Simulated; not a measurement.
# PI4, PBE: a self-consistent calculation at fixed positions

Program: an electronic-structure code (development build), plane waves with its own PAW datasets. The cell is a crystal's, with a point defect. It was generated, and needn't be a real material.

## Input

Lengths are in Å, energies in eV and positions fractional. Keys for the starting density, mixing and convergence are left out.

```yaml
crystal:
  lattice:
    - [4.544819, -0.019446, 0.06093]
    - [0.995643, 7.00693, 0.00295]
    - [2.173379, 0.883257, 7.256441]
  atoms:
    - { symbol: P, position: [0.370927, 0.846675, 0.02847] }
    - { symbol: I, position: [0.448179, 0.223234, 0.625585] }
    - { symbol: I, position: [0.569709, 0.749639, 0.360043] }
    - { symbol: I, position: [0.217905, 0.311529, 0.157063] }
    - { symbol: I, position: [0.821339, 0.696028, 0.79058] }
kpoints:
  mp_grid: { grid: [4, 3, 3], shift: [0.0, 0.0, 0.0] }
magnetization:
  spin_polarized: false
scf:
  occupations: { method: fermi_dirac }
  lower_state_search: "off"
hamiltonian:
  pseudopotentials: { kind: paw }
  xc: pbe
basis:
  ecutwfc: 420
```

## Result

- Free energy: -30805.1400 eV per cell, -6161.0280 eV per atom (its zero depends on the PAW datasets)
- Energy extrapolated to zero smearing: -30805.0397 eV per cell
- Valence electrons: 73
- k-points at the start of the run: 19
- Spin: not polarised

Electrons near each atom are the smooth valence density's integral over a sphere (radii in Å: P 1.39, I 1.40). The spheres may overlap, only waves up to 11 Å⁻¹ are summed, and the values aren't ionic charges.

| Atom | Electrons |
|---|---|
| P 1 | 3.83 |
| I 2 | 14.91 |
| I 3 | 14.92 |
| I 4 | 14.90 |
| I 5 | 14.98 |

Long-wave Fourier components of the smooth valence density, as its integral over the cell times exp(-iG·r), in electrons:

| h k l | d, Å | Re | Im |
|---|---|---|---|
| 0 0 1 | 7.228 | -4.27 | 0.33 |
| 0 1 0 | 6.960 | -5.96 | 3.52 |
| 0 1 1 | 5.348 | -6.37 | 1.05 |
| 0 1 -1 | 4.735 | -1.47 | -1.63 |
| 1 0 0 | 4.320 | -17.7 | -1.72 |
| 1 0 1 | 4.277 | 2.02 | -2.69 |
| 1 1 1 | 3.949 | -17.9 | -3.33 |
| 1 1 0 | 3.839 | -34.0 | 0.79 |
| 0 0 2 | 3.614 | -14.8 | -6.00 |
| 1 -1 0 | 3.522 | 22.0 | -2.36 |
| 0 2 0 | 3.480 | -39.6 | -0.94 |
| 1 -1 1 | 3.400 | 29.2 | 0.87 |
| 0 1 2 | 3.379 | -29.9 | -5.81 |
| 1 0 -1 | 3.319 | 27.3 | -8.49 |

This state isn't known to be the ground state.
